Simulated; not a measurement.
# Zn4Ho2, r2SCAN: a self-consistent calculation at fixed positions

Program: an electronic-structure code (development build), plane waves with its own PAW datasets. The cell is strained, with displaced atoms. It was generated, and needn't be a real material.

## Input

Lengths are in Å, energies in eV and positions fractional. Keys for the starting density, mixing and convergence are left out.

```yaml
crystal:
  lattice:
    - [-2.131853, 3.415044, 3.722403]
    - [4.320969, 0.035913, 0.000311]
    - [2.188583, 3.441051, -3.713278]
  atoms:
    - { symbol: Zn, position: [0.157933, 0.087772, 0.873684] }
    - { symbol: Zn, position: [0.545995, 0.088676, 0.315156] }
    - { symbol: Zn, position: [0.788512, 0.884632, 0.08259] }
    - { symbol: Zn, position: [0.374906, 0.806998, 0.741269] }
    - { symbol: Ho, position: [0.777055, 0.567178, 0.715237] }
    - { symbol: Ho, position: [0.199624, 0.457337, 0.303524] }
kpoints:
  mp_grid: { grid: [4, 5, 4], shift: [0.5, 0.5, 0.0] }
magnetization:
  spin_polarized: false
scf:
  occupations: { method: fermi_dirac }
  lower_state_search: standard
hamiltonian:
  pseudopotentials: { kind: paw }
  xc: r2scan
basis:
  ecutwfc: 500
```

## Result

- Free energy: -35959.8249 eV per cell, -5993.3042 eV per atom (its zero depends on the PAW datasets)
- Energy extrapolated to zero smearing: -35959.4400 eV per cell
- Valence electrons: 90
- k-points at the start of the run: 40
- Spin: not polarised

Electrons near each atom are the smooth valence density's integral over a sphere (radii in Å: Zn 1.40, Ho 1.40). The spheres may overlap, only waves up to 11 Å⁻¹ are summed, and the values aren't ionic charges.

| Atom | Electrons |
|---|---|
| Zn 1 | 11.67 |
| Zn 2 | 11.46 |
| Zn 3 | 11.57 |
| Zn 4 | 11.60 |
| Ho 5 | 18.98 |
| Ho 6 | 19.00 |

Long-wave Fourier components of the smooth valence density, as its integral over the cell times exp(-iG·r), in electrons:

| h k l | d, Å | Re | Im |
|---|---|---|---|
| 1 0 0 | 5.047 | -0.79 | -2.42 |
| 0 0 1 | 5.034 | 2.14 | 3.71 |
| 0 1 0 | 3.736 | -2.49 | 7.47 |
| 1 -1 -1 | 3.736 | -12.2 | -5.74 |
| 1 0 -1 | 3.718 | 16.8 | 1.04 |
| 0 1 1 | 3.683 | -0.46 | 1.95 |
| 1 -1 0 | 3.628 | 1.72 | 3.19 |
| 1 0 1 | 3.428 | -1.57 | 5.30 |
| 1 1 0 | 2.619 | -18.8 | -2.09 |
| 1 -1 -2 | 2.615 | 16.6 | 6.53 |
| 2 -1 -1 | 2.598 | -20.8 | -4.15 |
| 0 1 -1 | 2.595 | 26.6 | 4.09 |
| 1 1 1 | 2.546 | 42.6 | 6.99 |
| 0 1 2 | 2.542 | 30.7 | -0.20 |

This state isn't known to be the ground state.
